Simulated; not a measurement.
# Ga4Zr, r2SCAN: a self-consistent calculation at fixed positions

Program: an electronic-structure code (development build), plane waves with its own PAW datasets. The cell is a crystal's, with a point defect. It was generated, and needn't be a real material.

## Input

Lengths are in Å, energies in eV and positions fractional. Keys for the starting density, mixing and convergence are left out.

```yaml
crystal:
  lattice:
    - [0.055484, 3.902942, 0.014255]
    - [6.496357, -1.861911, -0.089154]
    - [0.052457, -0.014715, -3.9799]
  atoms:
    - { symbol: Ga, position: [0.953977, 0.007145, 0.937927] }
    - { symbol: Ga, position: [0.183274, 0.423448, 0.523874] }
    - { symbol: Ga, position: [0.803924, 0.625489, 0.490802] }
    - { symbol: Ga, position: [0.528707, 0.991432, 0.563341] }
    - { symbol: Zr, position: [0.291769, 0.697343, 0.97788] }
kpoints:
  mp_grid: { grid: [5, 3, 5], shift: [0.5, 0.5, 0.0] }
magnetization:
  spin_polarized: false
scf:
  occupations: { method: fermi_dirac }
  lower_state_search: "off"
hamiltonian:
  pseudopotentials: { kind: paw }
  xc: r2scan
basis:
  ecutwfc: 500
```

## Result

- Free energy: -19354.8848 eV per cell, -3870.9770 eV per atom (its zero depends on the PAW datasets)
- Energy extrapolated to zero smearing: -19354.8438 eV per cell
- Valence electrons: 64
- k-points at the start of the run: 38
- Spin: not polarised

Electrons near each atom are the smooth valence density's integral over a sphere (radii in Å: Ga 1.40, Zr 1.40). The spheres may overlap, only waves up to 11 Å⁻¹ are summed, and the values aren't ionic charges.

| Atom | Electrons |
|---|---|
| Ga 1 | 12.14 |
| Ga 2 | 12.21 |
| Ga 3 | 12.39 |
| Ga 4 | 12.18 |
| Zr 5 | 10.25 |

Long-wave Fourier components of the smooth valence density, as its integral over the cell times exp(-iG·r), in electrons:

| h k l | d, Å | Re | Im |
|---|---|---|---|
| 0 1 0 | 6.521 | 1.48 | 12.6 |
| 0 0 1 | 3.979 | -12.7 | 10.0 |
| 1 0 0 | 3.767 | 5.31 | -2.14 |
| 1 -1 0 | 3.709 | -1.42 | 10.7 |
| 0 1 1 | 3.436 | 13.3 | 9.28 |
| 0 1 -1 | 3.358 | 13.0 | -3.33 |
| 0 2 0 | 3.260 | 19.2 | -5.44 |
| 1 1 0 | 2.945 | -9.58 | 5.43 |
| 1 -2 0 | 2.864 | -8.78 | 4.49 |
| 1 0 -1 | 2.736 | 6.83 | -4.50 |
| 1 0 1 | 2.735 | 8.49 | -4.45 |
| 1 -1 -1 | 2.734 | 10.7 | 3.74 |
| 1 -1 1 | 2.693 | 2.60 | 1.83 |
| 0 2 1 | 2.554 | -9.54 | 3.86 |

This state isn't known to be the ground state.
